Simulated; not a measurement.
# Ca2Au4Ge4, r2SCAN: a self-consistent calculation at fixed positions

Program: an electronic-structure code (development build), plane waves with its own PAW datasets. The cell is strained, with displaced atoms. It was generated, and needn't be a real material.

## Input

Lengths are in Å, energies in eV and positions fractional. Keys for the starting density, mixing and convergence are left out.

```yaml
crystal:
  lattice:
    - [-2.190735, 2.184437, 5.064139]
    - [4.376281, 0.004558, -0.00422]
    - [2.19985, 6.578918, -5.071281]
  atoms:
    - { symbol: Ca, position: [0.996046, 0.994305, 0.999557] }
    - { symbol: Ca, position: [0.487512, 0.971804, 0.50231] }
    - { symbol: Au, position: [0.128045, 0.264781, 0.607733] }
    - { symbol: Au, position: [0.645151, 0.214845, 0.151019] }
    - { symbol: Au, position: [0.389305, 0.769204, 0.862789] }
    - { symbol: Au, position: [0.851256, 0.777638, 0.358908] }
    - { symbol: Ge, position: [0.077372, 0.399133, 0.287381] }
    - { symbol: Ge, position: [0.513541, 0.341786, 0.800806] }
    - { symbol: Ge, position: [0.440359, 0.651426, 0.197182] }
    - { symbol: Ge, position: [0.930157, 0.637706, 0.677127] }
kpoints:
  mp_grid: { grid: [4, 5, 3], shift: [0.0, 0.0, 0.0] }
magnetization:
  spin_polarized: false
scf:
  occupations: { method: fermi_dirac }
  lower_state_search: "off"
hamiltonian:
  pseudopotentials: { kind: paw }
  xc: r2scan
basis:
  ecutwfc: 500
```

## Result

- Free energy: -73511.5838 eV per cell, -7351.1584 eV per atom (its zero depends on the PAW datasets)
- Energy extrapolated to zero smearing: -73511.5276 eV per cell
- Valence electrons: 152
- k-points at the start of the run: 31
- Spin: not polarised

Electrons near each atom are the smooth valence density's integral over a sphere (radii in Å: Ca 1.40, Au 1.40, Ge 1.40). The spheres may overlap, only waves up to 11 Å⁻¹ are summed, and the values aren't ionic charges.

| Atom | Electrons |
|---|---|
| Ca 1 | 8.37 |
| Ca 2 | 8.43 |
| Au 3 | 18.14 |
| Au 4 | 18.16 |
| Au 5 | 18.13 |
| Au 6 | 18.17 |
| Ge 7 | 13.36 |
| Ge 8 | 13.43 |
| Ge 9 | 13.52 |
| Ge 10 | 13.08 |

Long-wave Fourier components of the smooth valence density, as its integral over the cell times exp(-iG·r), in electrons:

| h k l | d, Å | Re | Im |
|---|---|---|---|
| 0 0 1 | 8.048 | -3.62 | -4.35 |
| 1 0 0 | 5.344 | -3.18 | -0.60 |
| 1 0 -1 | 5.064 | -47.1 | 3.52 |
| 0 0 2 | 4.024 | -27.4 | -3.56 |
| 1 -1 -1 | 4.020 | -25.9 | -2.47 |
| 1 0 1 | 4.019 | -7.85 | -2.77 |
| 0 1 0 | 4.014 | -9.18 | 3.20 |
| 0 1 1 | 3.845 | 4.81 | -1.07 |
| 1 -1 0 | 3.842 | -1.04 | 8.90 |
| 1 0 -2 | 3.679 | 5.37 | 4.42 |
| 1 -1 -2 | 3.393 | 3.74 | -5.12 |
| 0 1 -1 | 3.383 | 2.38 | 1.18 |
| 0 1 2 | 3.100 | 1.43 | 2.88 |
| 1 -1 1 | 3.093 | 4.78 | 3.29 |

This state isn't known to be the ground state.
